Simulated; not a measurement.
# S6Eu2I2, PBE: a self-consistent calculation at fixed positions

Program: an electronic-structure code (development build), plane waves with its own PAW datasets. The cell is a known structure type with other elements put in, at an estimated volume. It was generated, and needn't be a real material.

## Input

Lengths are in Å, energies in eV and positions fractional. Keys for the starting density, mixing and convergence are left out.

```yaml
crystal:
  lattice:
    - [6.533825, 0.0, 0.0]
    - [-3.266913, 5.658462, 0.0]
    - [0.0, 0.0, 6.166462]
  atoms:
    - { symbol: S, position: [0.3425, 0.094, 0.9152] }
    - { symbol: S, position: [0.2485, 0.3425, 0.4152] }
    - { symbol: S, position: [0.906, 0.2485, 0.9152] }
    - { symbol: S, position: [0.6575, 0.906, 0.4152] }
    - { symbol: S, position: [0.7515, 0.6575, 0.9152] }
    - { symbol: S, position: [0.094, 0.7515, 0.4152] }
    - { symbol: Eu, position: [0.0, 0.0, 0.661] }
    - { symbol: Eu, position: [0.0, 0.0, 0.161] }
    - { symbol: I, position: [0.3333, 0.6667, 0.25] }
    - { symbol: I, position: [0.6666, 0.3333, 0.75] }
kpoints:
  mp_grid: { grid: [3, 3, 3], shift: [0.0, 0.0, 0.0] }
magnetization:
  spin_polarized: false
scf:
  occupations: { method: fermi_dirac }
  lower_state_search: "off"
hamiltonian:
  pseudopotentials: { kind: paw }
  xc: pbe
basis:
  ecutwfc: 420
```

## Result

- Free energy: -37952.8698 eV per cell, -3795.2870 eV per atom (its zero depends on the PAW datasets)
- Energy extrapolated to zero smearing: -37952.1976 eV per cell
- Valence electrons: 104
- k-points at the start of the run: 14
- Spin: not polarised

Electrons near each atom are the smooth valence density's integral over a sphere (radii in Å: S 1.32, Eu 1.40, I 1.40). The spheres may overlap, only waves up to 11 Å⁻¹ are summed, and the values aren't ionic charges.

| Atom | Electrons |
|---|---|
| S 1 | 5.75 |
| S 2 | 5.75 |
| S 3 | 5.75 |
| S 4 | 5.75 |
| S 5 | 5.75 |
| S 6 | 5.75 |
| Eu 7 | 15.34 |
| Eu 8 | 15.34 |
| I 9 | 15.66 |
| I 10 | 15.66 |

Long-wave Fourier components of the smooth valence density, as its integral over the cell times exp(-iG·r), in electrons:

| h k l | d, Å | Re | Im |
|---|---|---|---|
| 0 1 0 | 5.659 | 16.8 | 0.00 |
| 1 -1 0 | 5.659 | 16.8 | 0.00 |
| 1 0 0 | 5.659 | 16.8 | 0.00 |
| 0 1 1 | 4.169 | 24.3 | -4.90 |
| 0 1 -1 | 4.169 | -24.3 | -4.90 |
| 1 -1 1 | 4.169 | 24.3 | -4.89 |
| 1 -1 -1 | 4.169 | -24.3 | -4.91 |
| 1 0 1 | 4.169 | -24.3 | 4.89 |
| 1 0 -1 | 4.169 | 24.3 | 4.91 |
| 1 -2 0 | 3.267 | 34.9 | 0.01 |
| 1 1 0 | 3.267 | 34.9 | 0.01 |
| 2 -1 0 | 3.267 | 34.9 | 0.01 |
| 0 0 2 | 3.083 | -21.1 | -3.05 |
| 1 -2 1 | 2.887 | 4.50 | -7.40 |

This state isn't known to be the ground state.
